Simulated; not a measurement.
# Fe2O4Ag2, PBE: a self-consistent calculation at fixed positions

Program: an electronic-structure code (development build), plane waves with its own PAW datasets. The cell is strained, with displaced atoms. It was generated, and needn't be a real material.

## Input

Lengths are in Å, energies in eV and positions fractional. Keys for the starting density, mixing and convergence are left out.

```yaml
crystal:
  lattice:
    - [1.493274, 2.574061, -0.001556]
    - [-1.524054, 2.591832, -0.004443]
    - [0.011776, -0.014127, 12.346241]
  atoms:
    - { symbol: Fe, position: [0.990425, 0.043988, 0.008649] }
    - { symbol: Fe, position: [0.008082, 0.984915, 0.491849] }
    - { symbol: O, position: [0.328399, 0.351693, 0.09446] }
    - { symbol: O, position: [0.663239, 0.667217, 0.583169] }
    - { symbol: O, position: [0.36174, 0.312569, 0.430682] }
    - { symbol: O, position: [0.675802, 0.704081, 0.913812] }
    - { symbol: Ag, position: [0.34079, 0.352598, 0.251334] }
    - { symbol: Ag, position: [0.635113, 0.682975, 0.749189] }
kpoints:
  mp_grid: { grid: [7, 7, 2], shift: [0.0, 0.5, 0.0] }
magnetization:
  spin_polarized: true
scf:
  occupations: { method: fermi_dirac }
hamiltonian:
  pseudopotentials: { kind: paw }
  xc: pbe
total_charge: -2
basis:
  ecutwfc: 420
```

## Result

- Free energy: -26381.3746 eV per cell, -3297.6718 eV per atom (its zero depends on the PAW datasets)
- Energy extrapolated to zero smearing: -26381.3050 eV per cell
- Valence electrons: 96
- k-points at the start of the run: 50
- Spin: collinear
- Total spin moment of the cell: about 4.0 μB

Electrons near each atom are the smooth valence density's integral over a sphere (radii in Å: Fe 1.40, O 0.95, Ag 1.40). The spheres may overlap, only waves up to 11 Å⁻¹ are summed, and the values aren't ionic charges. The spin moments are the program's own, from other spheres that don't overlap.

| Atom | Electrons | Spin moment, μB |
|---|---|---|
| Fe 1 | 16.06 | 3.16 |
| Fe 2 | 16.84 | 0.15 |
| O 3 | 5.82 | 0.18 |
| O 4 | 5.71 | 0.00 |
| O 5 | 5.80 | 0.00 |
| O 6 | 5.74 | 0.18 |
| Ag 7 | 18.46 | -0.01 |
| Ag 8 | 18.41 | 0.00 |

Long-wave Fourier components of the smooth valence density, as its integral over the cell times exp(-iG·r), in electrons:

| h k l | d, Å | Re | Im |
|---|---|---|---|
| 0 0 1 | 12.346 | -0.77 | -1.44 |
| 0 0 2 | 6.173 | 6.04 | -0.78 |
| 0 0 3 | 4.115 | -2.18 | -3.77 |
| 0 0 4 | 3.087 | 39.6 | 0.81 |
| 0 1 0 | 2.619 | 2.09 | -0.19 |
| 1 0 0 | 2.592 | -0.91 | -0.52 |
| 1 1 0 | 2.583 | 3.71 | -0.51 |
| 0 1 -1 | 2.563 | 25.9 | -4.27 |
| 0 1 1 | 2.560 | -26.2 | -1.37 |
| 1 0 1 | 2.537 | -23.1 | -1.11 |
| 1 0 -1 | 2.536 | 25.2 | 3.35 |
| 1 1 -1 | 2.529 | -27.5 | 0.31 |
| 1 1 1 | 2.527 | 25.8 | -4.77 |
| 0 0 5 | 2.469 | -2.64 | -5.52 |

This state isn't known to be the ground state.
